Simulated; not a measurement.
# Pu2O4, PBE +U: a self-consistent calculation at fixed positions

Program: an electronic-structure code (development build), plane waves with its own PAW datasets. The cell is a known structure type with other elements put in, at an estimated volume. It was generated, and needn't be a real material.

## Input

Lengths are in Å, energies in eV and positions fractional. Keys for the starting density, mixing and convergence are left out.

```yaml
crystal:
  lattice:
    - [2.73039966, 2.73039966, 0.0]
    - [-2.73039966, 2.73039966, 0.0]
    - [0.0, 0.0, 5.46079932]
  atoms:
    - { symbol: Pu, position: [0.0, 0.0, 0.0], spin: 5.0 }
    - { symbol: Pu, position: [0.5, 0.5, 0.5], spin: 5.0 }
    - { symbol: O, position: [0.5, 0.0, 0.25] }
    - { symbol: O, position: [0.0, 0.5, 0.75] }
    - { symbol: O, position: [0.5, 0.0, 0.75] }
    - { symbol: O, position: [0.0, 0.5, 0.25] }
kpoints:
  mp_grid: { grid: [5, 5, 4], shift: [0.5, 0.5, 0.5] }
magnetization:
  spin_polarized: true
scf:
  occupations: { method: fermi_dirac, width: 0.0129 }
hamiltonian:
  pseudopotentials: { kind: paw }
  xc: pbe
  hubbard:
    sites: [{ species: Pu, l: f, u_eff: 7.38 }]
    projectors: all-electron-ortho-atomic
basis:
  ecutwfc: 420
```

## Result

- Free energy: -32416.2179 eV per cell, -5402.7030 eV per atom (its zero depends on the PAW datasets)
- Energy extrapolated to zero smearing: -32416.2179 eV per cell
- Valence electrons: 56
- k-points at the start of the run: 50 (the crystal's symmetry wasn't imposed)
- Spin: collinear
- Total spin moment of the cell: about 8.0 μB

Electrons near each atom are the smooth valence density's integral over a sphere (radii in Å: Pu 1.40, O 0.95). The spheres may overlap, only waves up to 11 Å⁻¹ are summed, and the values aren't ionic charges. The spin moments are the program's own, from other spheres that don't overlap.

| Atom | Electrons | Spin moment, μB |
|---|---|---|
| Pu 1 | 13.06 | 3.71 |
| Pu 2 | 13.06 | 3.71 |
| O 3 | 5.74 | -0.06 |
| O 4 | 5.74 | -0.06 |
| O 5 | 5.74 | -0.06 |
| O 6 | 5.74 | -0.06 |

Long-wave Fourier components of the smooth valence density, as the integral over the cell of the density times exp(-iG·r), in electrons:

| h k l | d, Å | Re | Im |
|---|---|---|---|
| 0 1 1 | 3.153 | 15.5 | 0.00 |
| 0 1 -1 | 3.153 | 15.5 | 0.00 |
| 1 0 1 | 3.153 | 15.5 | 0.00 |
| 1 0 -1 | 3.153 | 15.5 | 0.00 |
| 0 0 2 | 2.730 | -4.38 | 0.00 |
| 1 1 0 | 2.730 | -4.39 | 0.00 |
| 1 -1 0 | 2.730 | -4.39 | 0.00 |
| 0 2 0 | 1.931 | 17.7 | 0.00 |
| 1 1 2 | 1.931 | 17.7 | 0.00 |
| 1 1 -2 | 1.931 | 17.7 | 0.00 |
| 1 -1 2 | 1.931 | 17.7 | 0.00 |
| 1 -1 -2 | 1.931 | 17.7 | 0.00 |
| 2 0 0 | 1.931 | 17.7 | 0.00 |
| 1 2 0 | 1.727 | -0.05 | 0.00 |

This state isn't known to be the ground state. An open f shell has many self-consistent states, and a run often ends in a higher one.
